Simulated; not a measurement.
# Pd7SnAuMg, a composed functional: a self-consistent calculation at fixed positions

Program: an electronic-structure code (development build), plane waves with its own PAW datasets. The cell is a stack of two films. It was generated, and needn't be a real material.

## Input

Lengths are in Å, energies in eV and positions fractional. Keys for the starting density, mixing and convergence are left out.

```yaml
crystal:
  lattice:
    - [3.722499, -0.000104, -0.012759]
    - [1.86134, -3.227106, 7.9e-05]
    - [-0.053606, -0.031332, 15.64012]
  atoms:
    - { symbol: Pd, position: [0.139571, 0.406689, 0.039952] }
    - { symbol: Pd, position: [0.481504, 0.734804, 0.124543] }
    - { symbol: Pd, position: [0.782372, 0.057663, 0.217342] }
    - { symbol: Pd, position: [0.127595, 0.416611, 0.286927] }
    - { symbol: Pd, position: [0.474935, 0.694259, 0.375779] }
    - { symbol: Pd, position: [0.776323, 0.061449, 0.454725] }
    - { symbol: Pd, position: [0.102859, 0.377218, 0.536032] }
    - { symbol: Sn, position: [0.873718, 0.590235, 0.701349] }
    - { symbol: Au, position: [0.263962, 0.887449, 0.785532] }
    - { symbol: Mg, position: [0.571311, 0.254539, 0.884598] }
kpoints:
  mp_grid: { grid: [6, 6, 2], shift: [0.5, 0.0, 0.0] }
magnetization:
  spin_polarized: false
scf:
  occupations: { method: cold, width: 0.0887 }
  lower_state_search: "off"
hamiltonian:
  pseudopotentials: { kind: paw }
  xc: { exchange: r2scan, correlation: pbesol }
basis:
  ecutwfc: 500
```

## Result

- Free energy: -70106.7592 eV per cell, -7010.6759 eV per atom (its zero depends on the PAW datasets)
- Energy extrapolated to zero smearing: -70106.7613 eV per cell
- Valence electrons: 169
- k-points at the start of the run: 36
- Spin: not polarised

Electrons near each atom are the smooth valence density's integral over a sphere (radii in Å: Pd 1.40, Sn 1.40, Au 1.40, Mg 1.40). The spheres may overlap, only waves up to 11 Å⁻¹ are summed, and the values aren't ionic charges.

| Atom | Electrons |
|---|---|
| Pd 1 | 17.25 |
| Pd 2 | 17.43 |
| Pd 3 | 17.62 |
| Pd 4 | 17.67 |
| Pd 5 | 17.57 |
| Pd 6 | 17.61 |
| Pd 7 | 17.31 |
| Sn 8 | 12.48 |
| Au 9 | 18.31 |
| Mg 10 | 8.96 |

Long-wave Fourier components of the smooth valence density, as its integral over the cell times exp(-iG·r), in electrons:

| h k l | d, Å | Re | Im |
|---|---|---|---|
| 0 0 1 | 15.640 | -10.2 | -27.2 |
| 0 0 2 | 7.820 | -11.2 | 3.93 |
| 0 0 3 | 5.213 | -15.8 | -22.5 |
| 0 0 4 | 3.910 | 16.4 | -10.9 |
| 0 1 0 | 3.227 | -10.3 | -1.25 |
| 1 1 0 | 3.225 | -12.1 | -2.20 |
| 1 0 0 | 3.224 | 4.78 | -8.09 |
| 1 0 -1 | 3.163 | -19.9 | -17.2 |
| 0 1 1 | 3.163 | -3.15 | 4.49 |
| 1 1 -1 | 3.161 | -6.36 | -0.16 |
| 0 1 -1 | 3.158 | 0.83 | -0.28 |
| 1 1 1 | 3.156 | 11.4 | -2.78 |
| 1 0 1 | 3.153 | -4.64 | -4.62 |
| 0 0 5 | 3.128 | -7.58 | -4.52 |

This state isn't known to be the ground state.
